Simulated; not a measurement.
# ReAg2Br6, PBE +U: a self-consistent calculation at fixed positions

Program: an electronic-structure code (development build), plane waves with its own PAW datasets. The cell is a known structure type with other elements put in, at an estimated volume. It was generated, and needn't be a real material.

## Input

Lengths are in Å, energies in eV and positions fractional. Keys for the starting density, mixing and convergence are left out.

```yaml
crystal:
  lattice:
    - [6.859296, 0.0, 0.0]
    - [-3.429648, 5.94033, 0.0]
    - [-3.429648, 1.98011, 5.819648]
  atoms:
    - { symbol: Re, position: [0.5, 0.5, 0.5001] }
    - { symbol: Ag, position: [0.7657, 0.2343, 0.297] }
    - { symbol: Ag, position: [0.2343, 0.7657, 0.703] }
    - { symbol: Br, position: [0.37217, 0.26833, 0.25641] }
    - { symbol: Br, position: [0.73167, 0.84743, 0.25641] }
    - { symbol: Br, position: [0.15257, 0.62783, 0.25641] }
    - { symbol: Br, position: [0.62783, 0.73167, 0.74359] }
    - { symbol: Br, position: [0.26833, 0.15257, 0.74359] }
    - { symbol: Br, position: [0.84743, 0.37217, 0.74359] }
kpoints:
  mp_grid: { grid: [3, 3, 3], shift: [0.0, 0.0, 0.5] }
magnetization:
  spin_polarized: false
scf:
  occupations: { method: gaussian, width: 0.2243 }
  lower_state_search: "off"
hamiltonian:
  pseudopotentials: { kind: paw }
  xc: pbe
  hubbard:
    projectors: all-electron-ortho-atomic
    sites: [{ species: Br, l: p, u_eff: 1.62 }]
basis:
  ecutwfc: 420
```

## Result

- Free energy: -42747.4260 eV per cell, -4749.7140 eV per atom (its zero depends on the PAW datasets)
- Energy extrapolated to zero smearing: -42747.3165 eV per cell
- Valence electrons: 95
- k-points at the start of the run: 14
- Spin: not polarised

Electrons near each atom are the smooth valence density's integral over a sphere (radii in Å: Re 1.40, Ag 1.40, Br 1.40). The spheres may overlap, only waves up to 11 Å⁻¹ are summed, and the values aren't ionic charges.

| Atom | Electrons |
|---|---|
| Re 1 | 13.66 |
| Ag 2 | 17.87 |
| Ag 3 | 17.87 |
| Br 4 | 6.17 |
| Br 5 | 6.17 |
| Br 6 | 6.17 |
| Br 7 | 6.17 |
| Br 8 | 6.17 |
| Br 9 | 6.17 |

Eigenvalues of the Hubbard occupation matrices (for one spin):

- Br 4 4p: 0.81 0.91 0.94
- Br 5 4p: 0.81 0.91 0.94
- Br 6 4p: 0.81 0.91 0.94
- Br 7 4p: 0.81 0.91 0.94
- Br 8 4p: 0.81 0.91 0.94
- Br 9 4p: 0.81 0.91 0.94

Long-wave Fourier components of the smooth valence density, as its integral over the cell times exp(-iG·r), in electrons:

| h k l | d, Å | Re | Im |
|---|---|---|---|
| 0 0 1 | 5.820 | -23.5 | 0.01 |
| 0 1 0 | 5.624 | -11.5 | 0.00 |
| 1 0 0 | 5.624 | -11.5 | 0.00 |
| 1 -1 -1 | 5.624 | -11.6 | -0.01 |
| 0 1 1 | 4.911 | -14.3 | -0.01 |
| 1 0 -1 | 4.911 | -14.3 | 0.01 |
| 1 -1 0 | 4.911 | -14.3 | 0.00 |
| 0 1 -1 | 3.517 | 31.2 | 0.01 |
| 1 0 1 | 3.517 | 31.2 | -0.01 |
| 1 -1 -2 | 3.517 | 31.2 | 0.01 |
| 1 1 0 | 3.430 | 27.4 | 0.00 |
| 1 -2 -1 | 3.430 | 27.4 | 0.01 |
| 2 -1 -1 | 3.430 | 27.4 | 0.01 |
| 0 1 2 | 3.010 | 4.91 | 0.01 |

This state isn't known to be the ground state.
